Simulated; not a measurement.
# F6Cs2MnK, PBE +U: a self-consistent calculation at fixed positions

Program: an electronic-structure code (development build), plane waves with its own PAW datasets. The cell is strained, with displaced atoms. It was generated, and needn't be a real material.

## Input

Lengths are in Å, energies in eV and positions fractional. Keys for the starting density, mixing and convergence are left out.

```yaml
crystal:
  lattice:
    - [-0.075211, 6.074154, -0.094703]
    - [6.2797, -0.075211, 0.024064]
    - [3.084605, 3.068891, -4.531469]
  atoms:
    - { symbol: F, position: [0.230034, 0.223014, 0.556466] }
    - { symbol: F, position: [0.828255, 0.81066, 0.418919] }
    - { symbol: F, position: [0.215502, 0.22068, 0.980387] }
    - { symbol: F, position: [0.190539, 0.742287, 0.028482] }
    - { symbol: F, position: [0.818265, 0.777616, 0.974875] }
    - { symbol: F, position: [0.805406, 0.193119, 0.010458] }
    - { symbol: Cs, position: [0.229934, 0.759222, 0.505398] }
    - { symbol: Cs, position: [0.733206, 0.280245, 0.501412] }
    - { symbol: Mn, position: [0.000966, 0.967217, 0.01921] }
    - { symbol: K, position: [0.528123, 0.477815, 0.020759] }
kpoints:
  mp_grid: { grid: [4, 4, 4], shift: [0.0, 0.0, 0.0] }
magnetization:
  spin_polarized: false
scf:
  occupations: { method: fermi_dirac }
  lower_state_search: "off"
hamiltonian:
  pseudopotentials: { kind: paw }
  xc: pbe
  hubbard:
    projectors: all-electron-ortho-atomic
    sites: [{ species: Mn, l: d, u_eff: 2.29 }]
basis:
  ecutwfc: 420
```

## Result

- Free energy: -21634.2859 eV per cell, -2163.4286 eV per atom (its zero depends on the PAW datasets)
- Energy extrapolated to zero smearing: -21634.2730 eV per cell
- Valence electrons: 84
- k-points at the start of the run: 36
- Spin: not polarised

Electrons near each atom are the smooth valence density's integral over a sphere (radii in Å: F 0.96, Cs 1.40, Mn 1.40, K 1.40). The spheres may overlap, only waves up to 11 Å⁻¹ are summed, and the values aren't ionic charges.

| Atom | Electrons |
|---|---|
| F 1 | 6.70 |
| F 2 | 6.75 |
| F 3 | 6.73 |
| F 4 | 6.74 |
| F 5 | 6.76 |
| F 6 | 6.74 |
| Cs 7 | 6.73 |
| Cs 8 | 6.72 |
| Mn 9 | 15.92 |
| K 10 | 7.94 |

Eigenvalues of the Hubbard occupation matrices (for one spin):

- Mn 9 3d: 0.15 0.22 0.24 0.98 0.99

Long-wave Fourier components of the smooth valence density, as its integral over the cell times exp(-iG·r), in electrons:

| h k l | d, Å | Re | Im |
|---|---|---|---|
| 0 1 0 | 5.165 | 12.6 | 1.67 |
| 0 1 1 | 5.130 | 13.1 | 1.39 |
| 1 0 1 | 5.104 | 15.4 | 0.11 |
| 1 0 0 | 4.960 | 18.5 | 0.00 |
| 0 0 1 | 4.494 | 21.8 | -2.77 |
| 1 -1 0 | 4.418 | 22.3 | -7.35 |
| 1 1 1 | 4.312 | 21.8 | -1.74 |
| 1 -1 1 | 3.195 | 12.5 | -0.84 |
| 0 2 1 | 3.139 | 12.0 | -4.00 |
| 1 1 2 | 3.138 | 12.5 | -3.00 |
| 1 -1 -1 | 3.108 | 13.0 | -0.83 |
| 1 1 0 | 3.086 | 13.7 | 7.83 |
| 2 0 1 | 3.035 | 13.5 | -4.08 |
| 1 0 2 | 2.720 | 4.98 | -0.34 |

This state isn't known to be the ground state.
